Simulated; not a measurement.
# Cs2CdI4, PBE: a self-consistent calculation at fixed positions

Program: an electronic-structure code (development build), plane waves with its own PAW datasets. The cell is a known structure type with other elements put in, at an estimated volume. It was generated, and needn't be a real material.

## Input

Lengths are in Å, energies in eV and positions fractional. Keys for the starting density, mixing and convergence are left out.

```yaml
crystal:
  lattice:
    - [0.0, 5.696092, 0.0]
    - [5.696092, 0.0, 0.0]
    - [2.848046, 2.848046, -9.139737]
  atoms:
    - { symbol: Cs, position: [0.357, 0.357, 0.286] }
    - { symbol: Cs, position: [0.643, 0.643, 0.714] }
    - { symbol: Cd, position: [0.0, 0.0, 0.0] }
    - { symbol: I, position: [0.149, 0.149, 0.702] }
    - { symbol: I, position: [0.851, 0.851, 0.298] }
    - { symbol: I, position: [0.5, 0.0, 0.0] }
    - { symbol: I, position: [0.0, 0.5, 0.0] }
kpoints:
  mp_grid: { grid: [4, 4, 2], shift: [0.0, 0.0, 0.0] }
magnetization:
  spin_polarized: false
scf:
  occupations: { method: fermi_dirac, width: 0.0108 }
  lower_state_search: "off"
hamiltonian:
  pseudopotentials: { kind: paw }
  xc: pbe
basis:
  ecutwfc: 420
```

## Result

- Free energy: -49654.8198 eV per cell, -7093.5457 eV per atom (its zero depends on the PAW datasets)
- Energy extrapolated to zero smearing: -49654.8198 eV per cell
- Valence electrons: 106
- k-points at the start of the run: 14
- Spin: not polarised

Electrons near each atom are the smooth valence density's integral over a sphere (radii in Å: Cs 1.40, Cd 1.40, I 1.40). The spheres may overlap, only waves up to 11 Å⁻¹ are summed, and the values aren't ionic charges.

| Atom | Electrons |
|---|---|
| Cs 1 | 6.69 |
| Cs 2 | 6.69 |
| Cd 3 | 18.82 |
| I 4 | 15.17 |
| I 5 | 15.17 |
| I 6 | 15.20 |
| I 7 | 15.20 |

Long-wave Fourier components of the smooth valence density, as the integral over the cell of the density times exp(-iG·r), in electrons:

| h k l | d, Å | Re | Im |
|---|---|---|---|
| 0 0 1 | 9.140 | 38.0 | 0.00 |
| 0 1 0 | 5.438 | 26.6 | 0.00 |
| 0 1 1 | 5.438 | 26.6 | 0.00 |
| 1 0 0 | 5.438 | 26.6 | 0.00 |
| 1 0 1 | 5.438 | 26.6 | 0.00 |
| 0 0 2 | 4.570 | 11.4 | 0.00 |
| 0 1 2 | 4.161 | 0.50 | 0.00 |
| 0 1 -1 | 4.161 | 0.50 | 0.00 |
| 1 0 2 | 4.161 | 0.50 | 0.00 |
| 1 0 -1 | 4.161 | 0.50 | 0.00 |
| 1 1 1 | 4.028 | 25.0 | 0.00 |
| 1 -1 0 | 4.028 | 25.1 | 0.00 |
| 1 1 0 | 3.686 | -17.6 | 0.00 |
| 1 1 2 | 3.686 | -17.6 | 0.00 |

This state isn't known to be the ground state.
